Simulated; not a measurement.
# GaO2Cu, HSE06: a self-consistent calculation at fixed positions

Program: an electronic-structure code (development build), plane waves with its own PAW datasets. The cell is strained, with displaced atoms. It was generated, and needn't be a real material.

## Input

Lengths are in Å, energies in eV and positions fractional. Keys for the starting density, mixing and convergence are left out.

```yaml
crystal:
  lattice:
    - [0.73771, -1.339939, -2.506197]
    - [-0.03467, 1.540239, -2.517645]
    - [5.151751, 1.311628, 2.568905]
  atoms:
    - { symbol: Ga, position: [0.50007, 0.476013, 0.496085] }
    - { symbol: O, position: [0.076087, 0.132386, 0.327554] }
    - { symbol: O, position: [0.86774, 0.92984, 0.693534] }
    - { symbol: Cu, position: [0.996339, 0.981416, 0.971002], spin: 1.0 }
kpoints:
  mp_grid: { grid: [4, 4, 2], shift: [0, 0, 0] }
magnetization:
  spin_polarized: true
scf:
  occupations: { method: fermi_dirac, width: 0.141 }
hamiltonian:
  pseudopotentials: { kind: paw }
  xc: hse06
basis:
  ecutwfc: 420
```

## Result

The hybrid ran on the mesh above. Its free energy and density were then corrected to a 7×7×3 mesh, by adding the change that a PBE run showed between the two meshes.

- Free energy: -11541.5376 eV per cell, -2885.3844 eV per atom (its zero depends on the PAW datasets)
- Valence electrons: 44
- k-points at the start of the run: 20
- Spin: collinear, with every site's spin moment under 0.01 μB

Electrons near each atom are the smooth valence density's integral over a sphere (radii in Å: Ga 1.40, O 0.95, Cu 1.40). The spheres may overlap, only waves up to 11 Å⁻¹ are summed, and the values aren't ionic charges.

| Atom | Electrons |
|---|---|
| Ga 1 | 13.00 |
| O 2 | 5.81 |
| O 3 | 6.01 |
| Cu 4 | 19.73 |

Long-wave Fourier components of the smooth valence density, as the integral over the cell of the density times exp(-iG·r), in electrons:

| h k l | d, Å | Re | Im |
|---|---|---|---|
| 0 0 1 | 5.630 | 1.26 | 3.20 |
| 0 0 2 | 2.815 | 16.3 | 6.28 |
| 0 1 0 | 2.541 | 11.5 | -0.93 |
| 1 0 0 | 2.536 | 11.4 | 1.43 |
| 1 1 -1 | 2.515 | 11.2 | -1.31 |
| 0 1 -1 | 2.478 | 22.8 | -0.08 |
| 1 0 -1 | 2.452 | 22.7 | -1.85 |
| 1 1 0 | 2.421 | 22.9 | 2.97 |
| 1 0 1 | 2.194 | 13.5 | 2.02 |
| 1 1 -2 | 2.190 | 13.2 | -2.68 |
| 0 1 1 | 2.183 | 13.3 | 6.47 |
| 0 1 -2 | 2.067 | -1.99 | -3.23 |
| 1 0 -2 | 2.040 | -2.03 | -5.42 |
| 1 1 1 | 2.015 | -2.11 | 2.94 |

This state isn't known to be the ground state.
